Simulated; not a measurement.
# Pb10Ba6, BLYP: a self-consistent calculation at fixed positions

Program: an electronic-structure code (development build), plane waves with its own PAW datasets. The cell matches entry 1537172 of the Crystallography Open Database, at 0.971 times its volume per atom.

## Input

Lengths are in Å, energies in eV and positions fractional. Keys for the starting density, mixing and convergence are left out.

```yaml
crystal:
  lattice:
    - [5.52285197, 4.48255145, 0.0]
    - [5.52285197, -4.48255145, 0.0]
    - [0.0, 0.0, -11.26950967]
  atoms:
    - { symbol: Pb, position: [0.58378, 0.01436, 0.75] }
    - { symbol: Pb, position: [0.41622, 0.98564, 0.25] }
    - { symbol: Pb, position: [0.01436, 0.58378, 0.25] }
    - { symbol: Pb, position: [0.98564, 0.41622, 0.75] }
    - { symbol: Pb, position: [0.19504, 0.80496, 0.44602] }
    - { symbol: Pb, position: [0.80496, 0.19504, 0.94602] }
    - { symbol: Pb, position: [0.80496, 0.19504, 0.55398] }
    - { symbol: Pb, position: [0.19504, 0.80496, 0.05398] }
    - { symbol: Pb, position: [0.53799, 0.46201, 0.75] }
    - { symbol: Pb, position: [0.46201, 0.53799, 0.25] }
    - { symbol: Ba, position: [0.70685, 0.70685, 0.0] }
    - { symbol: Ba, position: [0.29315, 0.29315, 0.5] }
    - { symbol: Ba, position: [0.29315, 0.29315, 0.0] }
    - { symbol: Ba, position: [0.70685, 0.70685, 0.5] }
    - { symbol: Ba, position: [0.1356, 0.8644, 0.75] }
    - { symbol: Ba, position: [0.8644, 0.1356, 0.25] }
kpoints:
  mp_grid: { grid: [3, 3, 2], shift: [0.0, 0.0, 0.0] }
magnetization:
  spin_polarized: false
scf:
  occupations: { method: fermi_dirac }
  lower_state_search: "off"
hamiltonian:
  pseudopotentials: { kind: paw }
  xc: blyp
basis:
  ecutwfc: 420
```

## Result

- Free energy: -155163.9779 eV per cell, -9697.7486 eV per atom (its zero depends on the PAW datasets)
- Energy extrapolated to zero smearing: -155163.8508 eV per cell
- Valence electrons: 200
- k-points at the start of the run: 8
- Spin: not polarised

Electrons near each atom are the smooth valence density's integral over a sphere (radii in Å: Pb 1.40, Ba 1.40). The spheres may overlap, only waves up to 11 Å⁻¹ are summed, and the values aren't ionic charges.

| Atom | Electrons |
|---|---|
| Pb 1 | 12.14 |
| Pb 2 | 12.14 |
| Pb 3 | 12.14 |
| Pb 4 | 12.14 |
| Pb 5 | 12.14 |
| Pb 6 | 12.14 |
| Pb 7 | 12.14 |
| Pb 8 | 12.14 |
| Pb 9 | 12.13 |
| Pb 10 | 12.13 |
| Ba 11 | 7.40 |
| Ba 12 | 7.40 |
| Ba 13 | 7.40 |
| Ba 14 | 7.40 |
| Ba 15 | 7.40 |
| Ba 16 | 7.40 |

Long-wave Fourier components of the smooth valence density, as its integral over the cell times exp(-iG·r), in electrons:

| h k l | d, Å | Re | Im |
|---|---|---|---|
| 0 1 0 | 6.961 | -2.09 | 0.00 |
| 1 0 0 | 6.961 | -2.09 | 0.00 |
| 0 1 1 | 5.922 | 23.1 | 0.00 |
| 0 1 -1 | 5.922 | -23.1 | 0.00 |
| 1 0 1 | 5.922 | -23.1 | 0.00 |
| 1 0 -1 | 5.922 | 23.1 | 0.00 |
| 0 0 2 | 5.635 | -19.1 | 0.00 |
| 1 1 0 | 5.523 | 21.4 | 0.00 |
| 1 -1 0 | 4.483 | -29.1 | 0.00 |
| 0 1 2 | 4.380 | 14.2 | 0.00 |
| 0 1 -2 | 4.380 | 14.2 | 0.00 |
| 1 0 2 | 4.380 | 14.2 | 0.00 |
| 1 0 -2 | 4.380 | 14.2 | 0.00 |
| 1 -1 1 | 4.165 | -5.40 | 0.00 |

This state isn't known to be the ground state.
